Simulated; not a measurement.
# Li2Mn4O8, a composed functional: a self-consistent calculation at fixed positions

Program: an electronic-structure code (development build), plane waves with its own PAW datasets. The cell is a slab in vacuum. It was generated, and needn't be a real material.

## Input

Lengths are in Å, energies in eV and positions fractional. Keys for the starting density, mixing and convergence are left out.

```yaml
crystal:
  lattice:
    - [5.628301, 0.0, 0.0]
    - [3.058097, -5.042259, 0.0]
    - [0.0, 0.0, 17.380716]
  atoms:
    - { symbol: Li, position: [0.383987, 0.367879, 0.206695] }
    - { symbol: Li, position: [0.046617, 0.038846, 0.134476] }
    - { symbol: Mn, position: [0.529968, 0.537838, 0.032913] }
    - { symbol: Mn, position: [0.043961, 0.533755, 0.030751] }
    - { symbol: Mn, position: [0.541789, 0.028878, 0.029148] }
    - { symbol: Mn, position: [0.703924, 0.704642, 0.171822] }
    - { symbol: O, position: [0.544904, 0.569968, 0.23749] }
    - { symbol: O, position: [0.403218, 0.853947, 0.103172] }
    - { symbol: O, position: [0.559626, 0.020905, 0.237259] }
    - { symbol: O, position: [0.038178, 0.041202, 0.243958] }
    - { symbol: O, position: [0.015461, 0.55341, 0.240442] }
    - { symbol: O, position: [0.863481, 0.854853, 0.096294] }
    - { symbol: O, position: [0.371266, 0.374189, 0.088682] }
    - { symbol: O, position: [0.88337, 0.381164, 0.09] }
kpoints:
  mp_grid: { grid: [4, 4, 1], shift: [0.0, 0.5, 0.0] }
magnetization:
  spin_polarized: false
scf:
  occupations: { method: gaussian, width: 0.1584 }
  lower_state_search: "off"
hamiltonian:
  pseudopotentials: { kind: paw }
  xc: { exchange: { b88: 0.25, pbe: 0.75 }, correlation: pbe }
basis:
  ecutwfc: 420
```

## Result

- Free energy: -20536.8706 eV per cell, -1466.9193 eV per atom (its zero depends on the PAW datasets)
- Energy extrapolated to zero smearing: -20536.7018 eV per cell
- Valence electrons: 114
- k-points at the start of the run: 8
- Spin: not polarised

Electrons near each atom are the smooth valence density's integral over a sphere (radii in Å: Li 1.40, Mn 1.40, O 0.95). The spheres may overlap, only waves up to 11 Å⁻¹ are summed, and the values aren't ionic charges.

| Atom | Electrons |
|---|---|
| Li 1 | 3.89 |
| Li 2 | 4.08 |
| Mn 3 | 14.70 |
| Mn 4 | 14.96 |
| Mn 5 | 14.52 |
| Mn 6 | 15.38 |
| O 7 | 5.37 |
| O 8 | 5.65 |
| O 9 | 5.34 |
| O 10 | 5.17 |
| O 11 | 5.36 |
| O 12 | 5.61 |
| O 13 | 5.64 |
| O 14 | 5.62 |

Long-wave Fourier components of the smooth valence density, as the integral over the cell of the density times exp(-iG·r), in electrons:

| h k l | d, Å | Re | Im |
|---|---|---|---|
| 0 0 1 | 17.381 | 74.2 | -63.8 |
| 0 0 2 | 8.690 | 14.3 | -56.3 |
| 0 0 3 | 5.794 | 7.48 | -20.3 |
| 0 1 0 | 5.042 | -15.8 | 16.4 |
| 1 1 0 | 5.014 | -22.6 | -0.92 |
| 0 1 1 | 4.843 | -1.64 | 14.1 |
| 0 1 -1 | 4.843 | -26.1 | 3.77 |
| 1 1 1 | 4.818 | -21.5 | 14.2 |
| 1 1 -1 | 4.818 | -11.2 | -8.77 |
| 1 0 0 | 4.812 | -15.7 | 14.4 |
| 1 0 1 | 4.638 | -2.61 | 13.3 |
| 1 0 -1 | 4.638 | -24.3 | 2.17 |
| 0 1 2 | 4.361 | 1.51 | 2.85 |
| 0 1 -2 | 4.361 | -21.0 | -11.7 |

This state isn't known to be the ground state. Spin polarisation was switched off, and a magnetic state may lie much lower.
